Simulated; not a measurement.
# CH4, r2SCAN: a self-consistent calculation at fixed positions

Program: an electronic-structure code (development build), plane waves with its own PAW datasets. The system is an isolated atom, molecule or cluster in a periodic box.

## Input

Lengths are in Å, energies in eV and positions fractional. Keys for the starting density, mixing and convergence are left out.

```yaml
crystal:
  lattice:
    - [9.686268, 0.0, 0.0]
    - [0.0, 9.689185, 0.0]
    - [0.0, 0.0, 9.897659]
  atoms:
    - { symbol: C, position: [0.532121349, 0.532810444, 0.499683105] }
    - { symbol: H, position: [0.555232302, 0.421172274, 0.497671521] }
    - { symbol: H, position: [0.567644407, 0.578827726, 0.412301136] }
    - { symbol: H, position: [0.42129907, 0.538419581, 0.504444085] }
    - { symbol: H, position: [0.57870093, 0.577116878, 0.587698864] }
kpoints:
  mp_grid: { grid: [1, 1, 1], shift: [0.0, 0.0, 0.0] }
magnetization:
  spin_polarized: false
scf:
  occupations: { method: gaussian, width: 0.0243 }
  lower_state_search: "off"
hamiltonian:
  pseudopotentials: { kind: paw }
  xc: r2scan
basis:
  ecutwfc: 500
```

## Result

- Free energy: -316.6152 eV per cell, -63.3230 eV per atom (its zero depends on the PAW datasets)
- Energy extrapolated to zero smearing: -316.6152 eV per cell
- Valence electrons: 8
- k-points at the start of the run: 1
- Spin: not polarised

Electrons near each atom are the smooth valence density's integral over a sphere (radii in Å: C 1.06, H 0.66). The spheres may overlap, only waves up to 11 Å⁻¹ are summed, and the values aren't ionic charges.

| Atom | Electrons |
|---|---|
| C 1 | 4.69 |
| H 2 | 0.86 |
| H 3 | 0.95 |
| H 4 | 0.89 |
| H 5 | 0.90 |

Long-wave Fourier components of the smooth valence density, as its integral over the cell times exp(-iG·r), in electrons:

| h k l | d, Å | Re | Im |
|---|---|---|---|
| 0 0 1 | 9.898 | -7.38 | 0.01 |
| 0 1 0 | 9.689 | -7.20 | 1.45 |
| 1 0 0 | 9.686 | -7.20 | 1.48 |
| 0 1 1 | 6.924 | 6.65 | -1.28 |
| 0 1 -1 | 6.924 | 6.67 | -1.27 |
| 1 0 1 | 6.923 | 6.64 | -1.30 |
| 1 0 -1 | 6.923 | 6.67 | -1.32 |
| 1 1 0 | 6.850 | 6.22 | -2.58 |
| 1 -1 0 | 6.850 | 6.76 | 0.00 |
| 1 1 1 | 5.633 | -5.79 | 2.26 |
| 1 1 -1 | 5.633 | -5.81 | 2.29 |
| 1 -1 1 | 5.633 | -6.22 | 0.01 |
| 1 -1 -1 | 5.633 | -6.24 | 0.00 |
| 0 0 2 | 4.949 | 5.82 | -0.01 |

This state isn't known to be the ground state.
